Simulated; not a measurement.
# SnSe4Cu2Hg, r2SCAN with spin-orbit coupling: a self-consistent calculation at fixed positions

Program: an electronic-structure code (development build), plane waves with its own PAW datasets. The cell is strained, with displaced atoms. It was generated, and needn't be a real material.

## Input

Lengths are in Å, energies in eV and positions fractional. Keys for the starting density, mixing and convergence are left out.

```yaml
crystal:
  lattice:
    - [0.069855, 5.710422, -0.130952]
    - [5.68689, 0.069855, 0.040641]
    - [2.838567, 3.018398, -5.745688]
  atoms:
    - { symbol: Sn, position: [0.496181, 0.503933, 0.008886] }
    - { symbol: Se, position: [0.403563, 0.401306, 0.719056] }
    - { symbol: Se, position: [0.592677, 0.124, 0.277841] }
    - { symbol: Se, position: [0.876658, 0.874647, 0.721965] }
    - { symbol: Se, position: [0.131116, 0.603406, 0.264734] }
    - { symbol: Cu, position: [0.760611, 0.25118, 0.489972], spin: 1, spin_axis: [0.40071, 0.42609, -0.8111] }
    - { symbol: Cu, position: [0.246071, 0.759388, 0.511104], spin: 1, spin_axis: [0.40071, 0.42609, -0.8111] }
    - { symbol: Hg, position: [0.996981, 0.993402, 0.008981] }
kpoints:
  mp_grid: { grid: [4, 4, 3], shift: [0.0, 0.5, 0.5] }
magnetization:
  noncollinear: true
  spin_orbit: true
scf:
  occupations: { method: fermi_dirac }
hamiltonian:
  pseudopotentials: { kind: paw_fr }
  xc: r2scan
basis:
  ecutwfc: 500
```

## Result

- Free energy: -54991.7849 eV per cell, -6873.9731 eV per atom (its zero depends on the PAW datasets)
- Energy extrapolated to zero smearing: -54991.7833 eV per cell
- Valence electrons: 136
- k-points at the start of the run: 48
- Spin: spinor wavefunctions, with every site's spin moment under 0.01 μB

Electrons near each atom are the smooth valence density's integral over a sphere (radii in Å: Sn 1.40, Se 1.40, Cu 1.40, Hg 1.40). The spheres may overlap, only waves up to 11 Å⁻¹ are summed, and the values aren't ionic charges.

| Atom | Electrons |
|---|---|
| Sn 1 | 12.47 |
| Se 2 | 15.14 |
| Se 3 | 15.24 |
| Se 4 | 15.26 |
| Se 5 | 15.31 |
| Cu 6 | 18.65 |
| Cu 7 | 18.74 |
| Hg 8 | 18.61 |

Long-wave Fourier components of the smooth valence density, as the integral over the cell of the density times exp(-iG·r), in electrons:

| h k l | d, Å | Re | Im |
|---|---|---|---|
| 0 0 1 | 5.696 | -15.1 | -1.66 |
| 1 0 1 | 5.197 | 3.50 | -0.27 |
| 0 1 0 | 5.117 | 3.79 | 1.34 |
| 0 1 1 | 5.057 | -0.76 | 1.34 |
| 1 0 0 | 5.010 | 3.51 | -0.72 |
| 1 1 1 | 4.078 | -7.05 | 1.65 |
| 1 -1 0 | 3.978 | -7.02 | -0.88 |
| 1 1 2 | 3.351 | 54.4 | -49.3 |
| 1 -1 1 | 3.328 | 51.6 | 44.8 |
| 1 1 0 | 3.282 | 52.8 | 44.2 |
| 1 0 2 | 3.230 | 4.08 | -0.65 |
| 1 -1 -1 | 3.198 | 50.0 | -42.3 |
| 0 1 -1 | 3.180 | 8.06 | 1.72 |
| 0 1 2 | 3.136 | 13.4 | 1.15 |

This state isn't known to be the ground state.
